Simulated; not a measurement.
# Ru2O4, PBE +U: a self-consistent calculation at fixed positions

Program: an electronic-structure code (development build), plane waves with its own PAW datasets. The cell is a known structure type with other elements put in, at an estimated volume. It was generated, and needn't be a real material.

## Input

Lengths are in Å, energies in eV and positions fractional. Keys for the starting density, mixing and convergence are left out.

```yaml
crystal:
  lattice:
    - [0.0, 2.40927256, 2.40927256]
    - [4.81854512, 0.0, 4.81854512]
    - [2.40927256, 2.40927256, 0.0]
  atoms:
    - { symbol: Ru, position: [0.0, 0.0, 0.0] }
    - { symbol: Ru, position: [0.0, 0.5, 0.0] }
    - { symbol: O, position: [0.25, 0.125, 0.25] }
    - { symbol: O, position: [0.25, 0.625, 0.25] }
    - { symbol: O, position: [0.75, 0.375, 0.75] }
    - { symbol: O, position: [0.75, 0.875, 0.75] }
kpoints:
  mp_grid: { grid: [6, 3, 6], shift: [0.0, 0.0, 0.0] }
magnetization:
  spin_polarized: false
scf:
  occupations: { method: methfessel_paxton, width: 0.1283 }
hamiltonian:
  pseudopotentials: { kind: paw }
  xc: pbe
  hubbard:
    projectors: all-electron-ortho-atomic
    sites:
      - { species: Ru, l: d, u_eff: 0.76 }
      - { species: O, l: p, u_eff: 0.0 }
    v: [{ species: [Ru, O], l: [d, p], v: 1.08, r_cut: 2.504 }]
basis:
  ecutwfc: 420
```

## Result

- Free energy: -14023.4953 eV per cell, -2337.2492 eV per atom (its zero depends on the PAW datasets)
- Energy extrapolated to zero smearing: -14023.4953 eV per cell
- Valence electrons: 56
- k-points at the start of the run: 16
- Spin: not polarised

Electrons near each atom are the smooth valence density's integral over a sphere (radii in Å: Ru 1.40, O 0.95). The spheres may overlap, only waves up to 11 Å⁻¹ are summed, and the values aren't ionic charges.

| Atom | Electrons |
|---|---|
| Ru 1 | 15.53 |
| Ru 2 | 15.53 |
| O 3 | 5.70 |
| O 4 | 5.70 |
| O 5 | 5.70 |
| O 6 | 5.70 |

Long-wave Fourier components of the smooth valence density, as the integral over the cell of the density times exp(-iG·r), in electrons:

| h k l | d, Å | Re | Im |
|---|---|---|---|
| 0 0 1 | 2.782 | 17.7 | 0.00 |
| 0 2 0 | 2.782 | 17.7 | 0.00 |
| 1 0 0 | 2.782 | 17.7 | 0.00 |
| 1 2 1 | 2.782 | 17.7 | 0.00 |
| 0 2 1 | 2.409 | 0.35 | 0.00 |
| 1 0 1 | 2.409 | 0.35 | 0.00 |
| 1 2 0 | 2.409 | 0.35 | 0.00 |
| 0 2 -1 | 1.704 | 17.8 | 0.00 |
| 1 0 -1 | 1.704 | 17.8 | 0.00 |
| 1 2 2 | 1.704 | 17.8 | 0.00 |
| 1 4 1 | 1.704 | 17.8 | 0.00 |
| 1 -2 0 | 1.704 | 17.8 | 0.00 |
| 2 2 1 | 1.704 | 17.8 | 0.00 |
| 0 2 2 | 1.453 | 5.70 | 0.00 |

This state isn't known to be the ground state.
